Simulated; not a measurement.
# PbVO3, HSE06: a self-consistent calculation at fixed positions

Program: an electronic-structure code (development build), plane waves with its own PAW datasets. The cell matches entry 4004041 of the Crystallography Open Database, at 0.975 times its volume per atom.

## Input

Lengths are in Å, energies in eV and positions fractional. Keys for the starting density, mixing and convergence are left out.

```yaml
crystal:
  lattice:
    - [3.77170584, 0.0, 0.0]
    - [0.0, 3.77170584, 0.0]
    - [0.0, 0.0, 4.6112753]
  atoms:
    - { symbol: Pb, position: [0.0, 0.0, 0.0], spin: 0.0 }
    - { symbol: V, position: [0.5, 0.5, 0.5677], spin: 2.0 }
    - { symbol: O, position: [0.5, 0.5, 0.2087], spin: 0.0 }
    - { symbol: O, position: [0.5, 0.0, 0.6919], spin: 0.0 }
    - { symbol: O, position: [0.0, 0.5, 0.6919], spin: 0.0 }
kpoints:
  mp_grid: { grid: [5, 5, 4], shift: [0, 0, 0] }
magnetization:
  spin_polarized: true
scf:
  occupations: { method: fermi_dirac }
hamiltonian:
  pseudopotentials: { kind: paw }
  xc: hse06
basis:
  ecutwfc: 420
```

## Result

- Free energy: -16525.0834 eV per cell, -3305.0167 eV per atom (its zero depends on the PAW datasets)
- Energy extrapolated to zero smearing: -16525.0834 eV per cell
- Valence electrons: 45
- k-points at the start of the run: 18
- Spin: collinear
- Total spin moment of the cell: about 1.0 μB

Electrons near each atom are the smooth valence density's integral over a sphere (radii in Å: Pb 1.40, V 1.40, O 0.95). The spheres may overlap, only waves up to 11 Å⁻¹ are summed, and the values aren't ionic charges. The spin moments are the program's own, from other spheres that don't overlap.

| Atom | Electrons | Spin moment, μB |
|---|---|---|
| Pb 1 | 11.94 | 0.00 |
| V 2 | 13.49 | 0.72 |
| O 3 | 5.74 | -0.08 |
| O 4 | 5.77 | 0.01 |
| O 5 | 5.77 | 0.01 |

Long-wave Fourier components of the smooth valence density, as its integral over the cell times exp(-iG·r), in electrons:

| h k l | d, Å | Re | Im |
|---|---|---|---|
| 0 0 1 | 4.611 | -1.60 | 9.05 |
| 0 1 0 | 3.772 | -5.23 | 0.00 |
| 1 0 0 | 3.772 | -5.23 | 0.00 |
| 0 1 1 | 2.920 | 13.5 | 0.94 |
| 0 1 -1 | 2.920 | 13.5 | -0.94 |
| 1 0 1 | 2.920 | 13.5 | 0.94 |
| 1 0 -1 | 2.920 | 13.5 | -0.94 |
| 1 1 0 | 2.667 | 9.81 | 0.00 |
| 1 -1 0 | 2.667 | 9.81 | 0.00 |
| 1 1 1 | 2.309 | 2.94 | -7.68 |
| 1 1 -1 | 2.309 | 2.94 | 7.68 |
| 1 -1 1 | 2.309 | 2.94 | -7.68 |
| 1 -1 -1 | 2.309 | 2.94 | 7.68 |
| 0 0 2 | 2.306 | 1.21 | -11.7 |

This state isn't known to be the ground state. A hybrid can settle in a wrong state on a partly filled d or f shell, so these values are doubtful.
